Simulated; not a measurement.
# FTiPt, r2SCANh: a self-consistent calculation at fixed positions

Program: an electronic-structure code (development build), plane waves with its own PAW datasets. The cell is a known structure type with other elements put in, then strained and with its atoms displaced. It was generated, and needn't be a real material.

## Input

Lengths are in Å, energies in eV and positions fractional. Keys for the starting density, mixing and convergence are left out.

```yaml
crystal:
  lattice:
    - [-0.008114, 2.718572, 2.722113]
    - [2.719372, -0.006741, 2.720739]
    - [2.725203, 2.72303, -0.012572]
  atoms:
    - { symbol: F, position: [0.501266, 0.495667, 0.565534] }
    - { symbol: Ti, position: [0.954143, 0.03392, 0.990329], spin: 1.0 }
    - { symbol: Pt, position: [0.238022, 0.220647, 0.251307] }
kpoints:
  mp_grid: { grid: [3, 3, 3], shift: [0, 0, 0] }
magnetization:
  spin_polarized: true
scf:
  occupations: { method: fermi_dirac, width: 0.0525 }
  lower_state_search: full
hamiltonian:
  pseudopotentials: { kind: paw }
  xc: r2scanh
basis:
  ecutwfc: 500
```

## Result

The hybrid ran on the mesh above. Its free energy and density were then corrected to a 6×6×6 mesh, by adding the change that an r2SCAN run showed between the two meshes.

- Free energy: -15846.6426 eV per cell, -5282.2142 eV per atom (its zero depends on the PAW datasets)
- Valence electrons: 37
- Spin: collinear
- Total spin moment of the cell: about 0.1 μB

Electrons near each atom are the smooth valence density's integral over a sphere (radii in Å: F 0.96, Ti 1.40, Pt 1.40). The spheres may overlap, only waves up to 11 Å⁻¹ are summed, and the values aren't ionic charges. The spin moments are the program's own, from other spheres that don't overlap.

| Atom | Electrons | Spin moment, μB |
|---|---|---|
| F 1 | 6.77 | 0.01 |
| Ti 2 | 11.56 | 0.05 |
| Pt 3 | 17.59 | 0.00 |

Long-wave Fourier components of the smooth valence density, as its integral over the cell times exp(-iG·r), in electrons:

| h k l | d, Å | Re | Im |
|---|---|---|---|
| 0 0 1 | 3.157 | 2.34 | -8.78 |
| 1 0 0 | 3.150 | 2.57 | -9.24 |
| 0 1 0 | 3.148 | 3.95 | -12.9 |
| 1 1 1 | 3.137 | -0.47 | 14.2 |
| 1 1 0 | 2.728 | 2.28 | -1.92 |
| 0 1 1 | 2.726 | 1.67 | -4.63 |
| 1 0 1 | 2.724 | 1.11 | -0.40 |
| 1 0 -1 | 1.933 | 14.0 | 3.05 |
| 0 1 -1 | 1.931 | 13.9 | 1.53 |
| 1 -1 0 | 1.928 | 13.9 | 1.44 |
| 1 1 2 | 1.926 | 12.9 | -0.41 |
| 2 1 1 | 1.924 | 13.3 | 2.31 |
| 1 2 1 | 1.923 | 13.6 | 0.81 |
| 1 1 -1 | 1.649 | 1.77 | -5.35 |

This state isn't known to be the ground state. A hybrid can settle in a wrong state on a partly filled d or f shell, so these values are doubtful.
